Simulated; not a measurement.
# O6CoReSr2, RPBE: a self-consistent calculation at fixed positions

Program: an electronic-structure code (development build), plane waves with its own PAW datasets. The cell matches entry 4031263 of the Crystallography Open Database, at 0.996 times its volume per atom.

## Input

Lengths are in Å, energies in eV and positions fractional. Keys for the starting density, mixing and convergence are left out.

```yaml
crystal:
  lattice:
    - [0.0, 5.556147, 0.0]
    - [5.556147, 0.0, 0.0]
    - [2.778074, 2.778074, -3.970831]
  atoms:
    - { symbol: O, position: [0.2282, 0.2897, 0.0] }
    - { symbol: O, position: [0.2897, 0.7718, 0.0] }
    - { symbol: O, position: [0.7718, 0.7103, 0.0] }
    - { symbol: O, position: [0.7103, 0.2282, 0.0] }
    - { symbol: Co, position: [0.0, 0.0, 0.0] }
    - { symbol: Re, position: [0.5, 0.5, 0.0] }
    - { symbol: Sr, position: [0.75, 0.25, 0.5] }
    - { symbol: Sr, position: [0.25, 0.75, 0.5] }
    - { symbol: O, position: [0.2575, 0.2575, 0.485] }
    - { symbol: O, position: [0.7425, 0.7425, 0.515] }
kpoints:
  mp_grid: { grid: [4, 4, 5], shift: [0.5, 0.5, 0.5] }
magnetization:
  spin_polarized: true
  magnetic_field: 9.22
scf:
  occupations: { method: fermi_dirac }
hamiltonian:
  pseudopotentials: { kind: paw }
  xc: rpbe
basis:
  ecutwfc: 420
```

## Result

- Free energy: -26534.6317 eV per cell, -2653.4632 eV per atom (its zero depends on the PAW datasets)
- Energy extrapolated to zero smearing: -26534.5756 eV per cell
- Valence electrons: 88
- k-points at the start of the run: 40
- Spin: collinear
- Total spin moment of the cell: about 2.1 μB

Electrons near each atom are the smooth valence density's integral over a sphere (radii in Å: O 0.95, Co 1.39, Re 1.40, Sr 1.40). The spheres may overlap, only waves up to 11 Å⁻¹ are summed, and the values aren't ionic charges. The spin moments are the program's own, from other spheres that don't overlap.

| Atom | Electrons | Spin moment, μB |
|---|---|---|
| O 1 | 5.76 | 0.03 |
| O 2 | 5.76 | 0.03 |
| O 3 | 5.76 | 0.03 |
| O 4 | 5.76 | 0.03 |
| Co 5 | 16.77 | 2.31 |
| Re 6 | 14.78 | -0.26 |
| Sr 7 | 8.05 | 0.00 |
| Sr 8 | 8.05 | 0.00 |
| O 9 | 5.75 | 0.03 |
| O 10 | 5.75 | 0.03 |

Long-wave Fourier components of the smooth valence density, as its integral over the cell times exp(-iG·r), in electrons:

| h k l | d, Å | Re | Im |
|---|---|---|---|
| 0 1 0 | 4.553 | 1.88 | 0.00 |
| 0 1 1 | 4.553 | 1.88 | 0.00 |
| 1 0 0 | 4.553 | 1.88 | 0.00 |
| 1 0 1 | 4.553 | 1.88 | 0.00 |
| 0 0 1 | 3.971 | 22.3 | 0.00 |
| 1 1 1 | 3.929 | 21.4 | 0.00 |
| 1 -1 0 | 3.929 | 21.4 | 0.00 |
| 1 1 0 | 2.793 | 18.8 | 0.00 |
| 1 1 2 | 2.793 | 18.8 | 0.00 |
| 1 -1 1 | 2.793 | 18.8 | 0.00 |
| 1 -1 -1 | 2.793 | 18.8 | 0.00 |
| 0 2 1 | 2.778 | 20.6 | 0.00 |
| 2 0 1 | 2.778 | 20.6 | 0.00 |
| 0 1 2 | 2.390 | 5.14 | 0.00 |

This state isn't known to be the ground state.
